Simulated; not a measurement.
# Pd4Lu4Pb2, PBE: a self-consistent calculation at fixed positions

Program: an electronic-structure code (development build), plane waves with its own PAW datasets. The cell is strained, with displaced atoms. It was generated, and needn't be a real material.

## Input

Lengths are in Å, energies in eV and positions fractional. Keys for the starting density, mixing and convergence are left out.

```yaml
crystal:
  lattice:
    - [7.826787, 0.069894, -0.008242]
    - [0.069894, 7.856579, -0.101268]
    - [-0.003814, -0.046861, 3.710809]
  atoms:
    - { symbol: Pd, position: [0.37644, 0.871474, 0.986163] }
    - { symbol: Pd, position: [0.130154, 0.37023, 0.970272] }
    - { symbol: Pd, position: [0.634801, 0.130373, 0.003172] }
    - { symbol: Pd, position: [0.860924, 0.616193, 0.003272] }
    - { symbol: Lu, position: [0.167744, 0.672209, 0.517941] }
    - { symbol: Lu, position: [0.33387, 0.174115, 0.5018] }
    - { symbol: Lu, position: [0.827572, 0.339853, 0.493903] }
    - { symbol: Lu, position: [0.671371, 0.832817, 0.511203] }
    - { symbol: Pb, position: [0.003157, 0.996731, 0.0201] }
    - { symbol: Pb, position: [0.498253, 0.500934, 0.018707] }
kpoints:
  mp_grid: { grid: [3, 3, 5], shift: [0.5, 0.5, 0.0] }
magnetization:
  spin_polarized: false
scf:
  occupations: { method: fermi_dirac }
  lower_state_search: "off"
hamiltonian:
  pseudopotentials: { kind: paw }
  xc: pbe
basis:
  ecutwfc: 420
```

## Result

- Free energy: -110641.4802 eV per cell, -11064.1480 eV per atom (its zero depends on the PAW datasets)
- Energy extrapolated to zero smearing: -110641.3673 eV per cell
- Valence electrons: 200
- k-points at the start of the run: 23
- Spin: not polarised

Electrons near each atom are the smooth valence density's integral over a sphere (radii in Å: Pd 1.40, Lu 1.40, Pb 1.40). The spheres may overlap, only waves up to 11 Å⁻¹ are summed, and the values aren't ionic charges.

| Atom | Electrons |
|---|---|
| Pd 1 | 17.32 |
| Pd 2 | 17.33 |
| Pd 3 | 17.32 |
| Pd 4 | 17.35 |
| Lu 5 | 22.79 |
| Lu 6 | 22.81 |
| Lu 7 | 22.84 |
| Lu 8 | 22.82 |
| Pb 9 | 12.04 |
| Pb 10 | 12.06 |

Long-wave Fourier components of the smooth valence density, as its integral over the cell times exp(-iG·r), in electrons:

| h k l | d, Å | Re | Im |
|---|---|---|---|
| 0 1 0 | 7.854 | -2.09 | -0.43 |
| 1 0 0 | 7.826 | -1.19 | 1.76 |
| 1 1 0 | 5.593 | -28.1 | -1.09 |
| 1 -1 0 | 5.495 | -27.6 | -1.53 |
| 0 2 0 | 3.927 | -22.4 | 2.76 |
| 2 0 0 | 3.913 | -27.3 | -0.19 |
| 0 0 1 | 3.710 | -4.51 | 3.93 |
| 1 2 0 | 3.535 | -14.9 | 4.87 |
| 2 1 0 | 3.527 | 20.3 | -1.69 |
| 1 -2 0 | 3.485 | 19.6 | 3.55 |
| 2 -1 0 | 3.478 | -16.0 | -2.40 |
| 0 1 -1 | 3.388 | 2.66 | 0.05 |
| 1 0 -1 | 3.354 | -4.78 | -0.32 |
| 1 0 1 | 3.350 | 3.86 | 1.14 |

This state isn't known to be the ground state.
